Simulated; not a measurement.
# Mo4Fe8, PBE: a self-consistent calculation at fixed positions

Program: an electronic-structure code (development build), plane waves with its own PAW datasets. The cell is strained, with displaced atoms. It was generated, and needn't be a real material.

## Input

Lengths are in Å, energies in eV and positions fractional. Keys for the starting density, mixing and convergence are left out.

```yaml
crystal:
  lattice:
    - [4.684899, -0.011008, -0.010046]
    - [-2.351983, 4.057099, 0.000836]
    - [-0.016696, -0.008035, 7.841053]
  atoms:
    - { symbol: Mo, position: [0.36103, 0.716885, 0.548617] }
    - { symbol: Mo, position: [0.660487, 0.346234, 0.069651] }
    - { symbol: Mo, position: [0.343247, 0.734613, 0.907233] }
    - { symbol: Mo, position: [0.673821, 0.339958, 0.421733] }
    - { symbol: Fe, position: [0.950847, 0.984815, 0.498862] }
    - { symbol: Fe, position: [0.022422, 0.005016, 0.978564] }
    - { symbol: Fe, position: [0.135381, 0.303409, 0.228182] }
    - { symbol: Fe, position: [0.876191, 0.234553, 0.719493] }
    - { symbol: Fe, position: [0.645986, 0.837642, 0.179283] }
    - { symbol: Fe, position: [0.8511, 0.670321, 0.763296] }
    - { symbol: Fe, position: [0.1882, 0.831442, 0.23013] }
    - { symbol: Fe, position: [0.327585, 0.15678, 0.74895] }
kpoints:
  mp_grid: { grid: [5, 5, 3], shift: [0.5, 0.5, 0.5] }
magnetization:
  spin_polarized: false
scf:
  occupations: { method: fermi_dirac }
  lower_state_search: "off"
hamiltonian:
  pseudopotentials: { kind: paw }
  xc: pbe
basis:
  ecutwfc: 420
```

## Result

- Free energy: -55665.5679 eV per cell, -4638.7973 eV per atom (its zero depends on the PAW datasets)
- Energy extrapolated to zero smearing: -55665.2625 eV per cell
- Valence electrons: 184
- k-points at the start of the run: 38
- Spin: not polarised

Electrons near each atom are the smooth valence density's integral over a sphere (radii in Å: Mo 1.40, Fe 1.40). The spheres may overlap, only waves up to 11 Å⁻¹ are summed, and the values aren't ionic charges.

| Atom | Electrons |
|---|---|
| Mo 1 | 12.71 |
| Mo 2 | 12.84 |
| Mo 3 | 12.93 |
| Mo 4 | 12.64 |
| Fe 5 | 16.23 |
| Fe 6 | 16.74 |
| Fe 7 | 16.33 |
| Fe 8 | 16.52 |
| Fe 9 | 16.62 |
| Fe 10 | 16.65 |
| Fe 11 | 16.39 |
| Fe 12 | 16.56 |

Long-wave Fourier components of the smooth valence density, as its integral over the cell times exp(-iG·r), in electrons:

| h k l | d, Å | Re | Im |
|---|---|---|---|
| 0 0 1 | 7.841 | 7.40 | 2.75 |
| 1 -1 0 | 4.064 | 9.80 | -2.16 |
| 0 1 0 | 4.052 | 23.6 | 1.63 |
| 1 0 0 | 4.048 | 20.6 | 0.04 |
| 0 0 2 | 3.921 | -22.4 | -12.1 |
| 1 -1 -1 | 3.612 | -8.02 | -4.92 |
| 1 -1 1 | 3.604 | 16.2 | -3.43 |
| 1 0 -1 | 3.604 | 4.29 | -10.1 |
| 0 1 -1 | 3.603 | -3.26 | 5.95 |
| 0 1 1 | 3.596 | 8.97 | 4.46 |
| 1 0 1 | 3.590 | -7.47 | 0.77 |
| 1 -1 -2 | 2.825 | -5.47 | 4.12 |
| 1 0 -2 | 2.823 | -9.47 | 5.94 |
| 0 1 -2 | 2.820 | 9.16 | 9.74 |

This state isn't known to be the ground state.
